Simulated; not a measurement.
# HfLi2F6, PBE: a self-consistent calculation at fixed positions

Program: an electronic-structure code (development build), plane waves with its own PAW datasets. The cell is strained, with displaced atoms. It was generated, and needn't be a real material.

## Input

Lengths are in Å, energies in eV and positions fractional. Keys for the starting density, mixing and convergence are left out.

```yaml
crystal:
  lattice:
    - [2.461188, 4.283309, -0.004967]
    - [-2.555306, 4.337648, -0.023131]
    - [0.01696, -0.015147, 4.527526]
  atoms:
    - { symbol: Hf, position: [0.000498, 0.024349, 0.992599] }
    - { symbol: Li, position: [0.351715, 0.313493, 0.491749] }
    - { symbol: Li, position: [0.678737, 0.672602, 0.505846] }
    - { symbol: F, position: [0.008078, 0.351398, 0.263915] }
    - { symbol: F, position: [0.65808, 0.000338, 0.240465] }
    - { symbol: F, position: [0.314129, 0.677759, 0.260943] }
    - { symbol: F, position: [0.667305, 0.3383, 0.746687] }
    - { symbol: F, position: [0.325781, 0.000942, 0.775086] }
    - { symbol: F, position: [0.028646, 0.648458, 0.76727] }
kpoints:
  mp_grid: { grid: [4, 4, 4], shift: [0.0, 0.5, 0.0] }
magnetization:
  spin_polarized: false
scf:
  occupations: { method: fermi_dirac }
  lower_state_search: "off"
hamiltonian:
  pseudopotentials: { kind: paw }
  xc: pbe
basis:
  ecutwfc: 420
```

## Result

- Free energy: -20994.6025 eV per cell, -2332.7336 eV per atom (its zero depends on the PAW datasets)
- Energy extrapolated to zero smearing: -20994.6025 eV per cell
- Valence electrons: 74
- k-points at the start of the run: 32
- Spin: not polarised

Electrons near each atom are the smooth valence density's integral over a sphere (radii in Å: Hf 1.40, Li 1.40, F 0.96). The spheres may overlap, only waves up to 11 Å⁻¹ are summed, and the values aren't ionic charges.

| Atom | Electrons |
|---|---|
| Hf 1 | 24.56 |
| Li 2 | 3.65 |
| Li 3 | 3.38 |
| F 4 | 6.76 |
| F 5 | 6.76 |
| F 6 | 6.74 |
| F 7 | 6.77 |
| F 8 | 6.84 |
| F 9 | 6.74 |

Long-wave Fourier components of the smooth valence density, as its integral over the cell times exp(-iG·r), in electrons:

| h k l | d, Å | Re | Im |
|---|---|---|---|
| 0 0 1 | 4.527 | 17.5 | 0.78 |
| 0 1 0 | 4.377 | 17.5 | -2.93 |
| 1 1 0 | 4.310 | 17.4 | -2.41 |
| 1 0 0 | 4.295 | 18.9 | -1.95 |
| 0 1 -1 | 3.162 | 19.8 | -2.23 |
| 1 1 -1 | 3.132 | 17.5 | -4.88 |
| 0 1 1 | 3.132 | 21.3 | -1.76 |
| 1 0 1 | 3.120 | 19.5 | 0.15 |
| 1 1 1 | 3.111 | 19.5 | -0.03 |
| 1 0 -1 | 3.111 | 19.1 | -1.31 |
| 1 2 0 | 2.517 | 4.36 | -4.27 |
| 1 -1 0 | 2.508 | 1.60 | 1.66 |
| 2 1 0 | 2.470 | 4.85 | -2.57 |
| 0 0 2 | 2.264 | -9.57 | 4.43 |

This state isn't known to be the ground state.
